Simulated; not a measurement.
# SrHGeSi, HSE06: a self-consistent calculation at fixed positions

Program: an electronic-structure code (development build), plane waves with its own PAW datasets. The cell is a known structure type with other elements put in, then strained and with its atoms displaced. It was generated, and needn't be a real material.

## Input

Lengths are in Å, energies in eV and positions fractional. Keys for the starting density, mixing and convergence are left out.

```yaml
crystal:
  lattice:
    - [4.102532, -0.032696, 0.075407]
    - [-2.079582, 3.725173, -0.052942]
    - [0.088748, -0.020709, 4.966329]
  atoms:
    - { symbol: Sr, position: [0.952174, 0.993492, 0.984131] }
    - { symbol: H, position: [0.659817, 0.323618, 0.912007] }
    - { symbol: Ge, position: [0.306411, 0.601044, 0.402214] }
    - { symbol: Si, position: [0.663544, 0.288222, 0.557205] }
kpoints:
  mp_grid: { grid: [3, 3, 2], shift: [0, 0, 0] }
magnetization:
  spin_polarized: false
scf:
  occupations: { method: fermi_dirac }
hamiltonian:
  pseudopotentials: { kind: paw }
  xc: hse06
basis:
  ecutwfc: 420
```

## Result

The hybrid ran on the mesh above. Its free energy and density were then corrected to a 5×5×4 mesh, by adding the change that a PBE run showed between the two meshes.

- Free energy: -8495.3341 eV per cell, -2123.8335 eV per atom (its zero depends on the PAW datasets)
- Valence electrons: 29
- k-points at the start of the run: 10
- Spin: not polarised

Electrons near each atom are the smooth valence density's integral over a sphere (radii in Å: Sr 1.40, H 0.66, Ge 1.40, Si 1.40). The spheres may overlap, only waves up to 11 Å⁻¹ are summed, and the values aren't ionic charges.

| Atom | Electrons |
|---|---|
| Sr 1 | 8.10 |
| H 2 | 0.67 |
| Ge 3 | 13.02 |
| Si 4 | 3.36 |

Long-wave Fourier components of the smooth valence density, as its integral over the cell times exp(-iG·r), in electrons:

| h k l | d, Å | Re | Im |
|---|---|---|---|
| 0 0 1 | 4.964 | -4.31 | -4.90 |
| 0 1 0 | 3.708 | -3.76 | 4.24 |
| 1 -1 0 | 3.612 | 0.88 | 9.90 |
| 1 0 0 | 3.565 | 0.34 | -6.27 |
| 0 1 -1 | 2.982 | 6.88 | -8.82 |
| 1 -1 1 | 2.971 | 12.7 | -4.67 |
| 0 1 1 | 2.960 | 14.7 | 0.62 |
| 1 0 1 | 2.934 | 1.20 | 10.4 |
| 1 -1 -1 | 2.872 | 0.96 | -7.71 |
| 1 0 -1 | 2.858 | 12.7 | 6.26 |
| 0 0 2 | 2.482 | 6.96 | 8.86 |
| 1 -2 0 | 2.132 | 9.31 | -4.22 |
| 1 1 0 | 2.103 | 9.36 | 5.11 |
| 1 -1 2 | 2.080 | -4.93 | 1.13 |

This state isn't known to be the ground state.
